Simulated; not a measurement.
# Fe2Ti4O8, r2SCAN: a self-consistent calculation at fixed positions

Program: an electronic-structure code (development build), plane waves with its own PAW datasets. The cell is a known structure type with other elements put in, at an estimated volume. It was generated, and needn't be a real material.

## Input

Lengths are in Å, energies in eV and positions fractional. Keys for the starting density, mixing and convergence are left out.

```yaml
crystal:
  lattice:
    - [0.0, 4.23263, 4.23263]
    - [4.23263, 0.0, 4.23263]
    - [4.23263, 4.23263, 0.0]
  atoms:
    - { symbol: Fe, position: [0.125, 0.125, 0.125] }
    - { symbol: Fe, position: [0.875, 0.875, 0.875] }
    - { symbol: Ti, position: [0.5, 0.5, 0.5] }
    - { symbol: Ti, position: [0.0, 0.5, 0.5] }
    - { symbol: Ti, position: [0.5, 0.5, 0.0] }
    - { symbol: Ti, position: [0.5, 0.0, 0.5] }
    - { symbol: O, position: [0.26265, 0.26265, 0.26265] }
    - { symbol: O, position: [0.28795, 0.73735, 0.73735] }
    - { symbol: O, position: [0.26265, 0.26265, 0.71205] }
    - { symbol: O, position: [0.73735, 0.28795, 0.73735] }
    - { symbol: O, position: [0.71205, 0.26265, 0.26265] }
    - { symbol: O, position: [0.73735, 0.73735, 0.73735] }
    - { symbol: O, position: [0.26265, 0.71205, 0.26265] }
    - { symbol: O, position: [0.73735, 0.73735, 0.28795] }
kpoints:
  mp_grid: { grid: [4, 4, 4], shift: [0.0, 0.0, 0.0] }
magnetization:
  spin_polarized: false
scf:
  occupations: { method: fermi_dirac }
  lower_state_search: "off"
hamiltonian:
  pseudopotentials: { kind: paw }
  xc: r2scan
basis:
  ecutwfc: 500
```

## Result

- Free energy: -23548.9267 eV per cell, -1682.0662 eV per atom (its zero depends on the PAW datasets)
- Energy extrapolated to zero smearing: -23548.6164 eV per cell
- Valence electrons: 128
- k-points at the start of the run: 8
- Spin: not polarised

Electrons near each atom are the smooth valence density's integral over a sphere (radii in Å: Fe 1.40, Ti 1.40, O 0.95). The spheres may overlap, only waves up to 11 Å⁻¹ are summed, and the values aren't ionic charges.

| Atom | Electrons |
|---|---|
| Fe 1 | 15.70 |
| Fe 2 | 15.70 |
| Ti 3 | 11.72 |
| Ti 4 | 11.72 |
| Ti 5 | 11.72 |
| Ti 6 | 11.72 |
| O 7 | 5.80 |
| O 8 | 5.80 |
| O 9 | 5.80 |
| O 10 | 5.80 |
| O 11 | 5.80 |
| O 12 | 5.80 |
| O 13 | 5.80 |
| O 14 | 5.80 |

Long-wave Fourier components of the smooth valence density, as its integral over the cell times exp(-iG·r), in electrons:

| h k l | d, Å | Re | Im |
|---|---|---|---|
| 0 0 1 | 4.887 | -4.67 | 0.00 |
| 0 1 0 | 4.887 | -4.67 | 0.00 |
| 1 0 0 | 4.887 | -4.67 | 0.00 |
| 1 1 1 | 4.887 | 4.67 | 0.00 |
| 0 1 -1 | 2.993 | 23.7 | 0.00 |
| 1 0 -1 | 2.993 | 23.7 | 0.00 |
| 1 1 2 | 2.993 | -23.7 | 0.00 |
| 1 2 1 | 2.993 | -23.7 | 0.00 |
| 1 -1 0 | 2.993 | 23.7 | 0.00 |
| 2 1 1 | 2.993 | -23.7 | 0.00 |
| 0 1 2 | 2.552 | -25.9 | 0.00 |
| 0 2 1 | 2.552 | -25.9 | 0.00 |
| 1 0 2 | 2.552 | -25.9 | 0.00 |
| 1 1 -1 | 2.552 | 25.9 | 0.00 |

This state isn't known to be the ground state.
